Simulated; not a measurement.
# Au4Mg2Si2, PBE: a self-consistent calculation at fixed positions

Program: an electronic-structure code (development build), plane waves with its own PAW datasets. The cell is a known structure type with other elements put in, at an estimated volume. It was generated, and needn't be a real material.

## Input

Lengths are in Å, energies in eV and positions fractional. Keys for the starting density, mixing and convergence are left out.

```yaml
crystal:
  lattice:
    - [2.158371, 3.738407, 0.0]
    - [-2.158371, 3.738407, 0.0]
    - [0.0, 0.0, 8.375352]
  atoms:
    - { symbol: Au, position: [0.3333, 0.3334, 0.08837] }
    - { symbol: Au, position: [0.6666, 0.6667, 0.58837] }
    - { symbol: Au, position: [0.3333, 0.3334, 0.41163] }
    - { symbol: Au, position: [0.6667, 0.6667, 0.91163] }
    - { symbol: Mg, position: [0.6667, 0.6666, 0.25] }
    - { symbol: Mg, position: [0.3334, 0.3333, 0.75] }
    - { symbol: Si, position: [0.0, 0.0, 0.0] }
    - { symbol: Si, position: [0.0, 0.0, 0.5] }
kpoints:
  mp_grid: { grid: [5, 5, 2], shift: [0.0, 0.0, 0.0] }
magnetization:
  spin_polarized: false
scf:
  occupations: { method: fermi_dirac }
  lower_state_search: "off"
hamiltonian:
  pseudopotentials: { kind: paw }
  xc: pbe
basis:
  ecutwfc: 420
```

## Result

- Free energy: -57717.9627 eV per cell, -7214.7453 eV per atom (its zero depends on the PAW datasets)
- Energy extrapolated to zero smearing: -57717.8915 eV per cell
- Valence electrons: 104
- k-points at the start of the run: 26
- Spin: not polarised

Electrons near each atom are the smooth valence density's integral over a sphere (radii in Å: Au 1.40, Mg 1.40, Si 1.40). The spheres may overlap, only waves up to 11 Å⁻¹ are summed, and the values aren't ionic charges.

| Atom | Electrons |
|---|---|
| Au 1 | 18.07 |
| Au 2 | 18.07 |
| Au 3 | 18.07 |
| Au 4 | 18.07 |
| Mg 5 | 9.03 |
| Mg 6 | 9.03 |
| Si 7 | 3.40 |
| Si 8 | 3.40 |

Long-wave Fourier components of the smooth valence density, as its integral over the cell times exp(-iG·r), in electrons:

| h k l | d, Å | Re | Im |
|---|---|---|---|
| 0 0 2 | 4.188 | 13.8 | 0.00 |
| 0 1 0 | 3.738 | -31.8 | 0.01 |
| 1 0 0 | 3.738 | -31.8 | 0.00 |
| 1 1 0 | 3.738 | -31.8 | 0.00 |
| 0 1 1 | 3.414 | -10.8 | 0.01 |
| 0 1 -1 | 3.414 | 10.8 | -0.01 |
| 1 0 1 | 3.414 | -10.7 | 0.00 |
| 1 0 -1 | 3.414 | 10.8 | 0.01 |
| 1 1 1 | 3.414 | 10.7 | 0.00 |
| 1 1 -1 | 3.414 | -10.8 | 0.01 |
| 0 1 2 | 2.789 | -1.24 | 0.01 |
| 0 1 -2 | 2.789 | -1.24 | 0.01 |
| 1 0 2 | 2.789 | -1.24 | 0.00 |
| 1 0 -2 | 2.789 | -1.23 | -0.01 |

This state isn't known to be the ground state.
